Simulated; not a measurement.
# Co2O4H2, r2SCAN: a self-consistent calculation at fixed positions

Program: an electronic-structure code (development build), plane waves with its own PAW datasets. The cell is a known structure type with other elements put in, at an estimated volume. It was generated, and needn't be a real material. It carries a charge of +1 e.

## Input

Lengths are in Å, energies in eV and positions fractional. Keys for the starting density, mixing and convergence are left out.

```yaml
crystal:
  lattice:
    - [2.97958527, 0.0, 0.0]
    - [-1.48979314, 2.58039716, 0.0]
    - [-2.97958629, 1.72025801, 8.91509217]
  atoms:
    - { symbol: Co, position: [0.0, 0.0, 0.0], spin: 3.0 }
    - { symbol: Co, position: [0.0, 0.0, 0.5], spin: 3.0 }
    - { symbol: O, position: [0.6075, 0.3925, 0.41125] }
    - { symbol: O, position: [0.6075, 0.3925, 0.91125] }
    - { symbol: O, position: [0.4246, 0.5754, 0.1369] }
    - { symbol: O, position: [0.4246, 0.5754, 0.6369] }
    - { symbol: H, position: [0.4903, 0.5097, 0.23545] }
    - { symbol: H, position: [0.4903, 0.5097, 0.73545] }
kpoints:
  mp_grid: { grid: [7, 7, 2], shift: [0.0, 0.0, 0.0] }
magnetization:
  spin_polarized: true
scf:
  occupations: { method: fermi_dirac, width: 0.0323 }
hamiltonian:
  pseudopotentials: { kind: paw }
  xc: r2scan
total_charge: 1
basis:
  ecutwfc: 500
```

## Result

- Free energy: -12573.6953 eV per cell, -1571.7119 eV per atom (its zero depends on the PAW datasets)
- Energy extrapolated to zero smearing: -12573.6920 eV per cell
- Valence electrons: 59
- k-points at the start of the run: 50 (the crystal's symmetry wasn't imposed)
- Spin: collinear
- Total spin moment of the cell: about 1.0 μB

Electrons near each atom are the smooth valence density's integral over a sphere (radii in Å: Co 1.39, O 0.95, H 0.66). The spheres may overlap, only waves up to 11 Å⁻¹ are summed, and the values aren't ionic charges. The spin moments are the program's own, from other spheres that don't overlap.

| Atom | Electrons | Spin moment, μB |
|---|---|---|
| Co 1 | 17.00 | 0.29 |
| Co 2 | 17.00 | 0.29 |
| O 3 | 5.62 | 0.14 |
| O 4 | 5.62 | 0.14 |
| O 5 | 5.85 | 0.01 |
| O 6 | 5.85 | 0.01 |
| H 7 | 1.31 | 0.00 |
| H 8 | 1.31 | 0.00 |

Long-wave Fourier components of the smooth valence density, as the integral over the cell of the density times exp(-iG·r), in electrons:

| h k l | d, Å | Re | Im |
|---|---|---|---|
| 0 0 2 | 4.457 | 30.3 | -1.34 |
| 0 1 0 | 2.534 | 8.63 | -1.25 |
| 1 -1 -2 | 2.534 | 8.63 | -1.25 |
| 1 0 0 | 2.534 | 8.63 | 1.25 |
| 1 -1 0 | 2.407 | 28.6 | -1.04 |
| 1 0 -2 | 2.407 | 28.6 | 1.05 |
| 0 1 2 | 2.407 | 28.6 | -1.05 |
| 0 0 4 | 2.229 | 10.5 | 7.78 |
| 0 1 -2 | 2.043 | 12.5 | -3.53 |
| 1 -1 -4 | 2.043 | 12.5 | -3.53 |
| 1 0 2 | 2.043 | 12.5 | 3.53 |
| 1 -1 2 | 1.857 | 26.3 | -5.23 |
| 1 0 -4 | 1.857 | 26.3 | 5.23 |
| 0 1 4 | 1.857 | 26.3 | -5.23 |

This state isn't known to be the ground state.
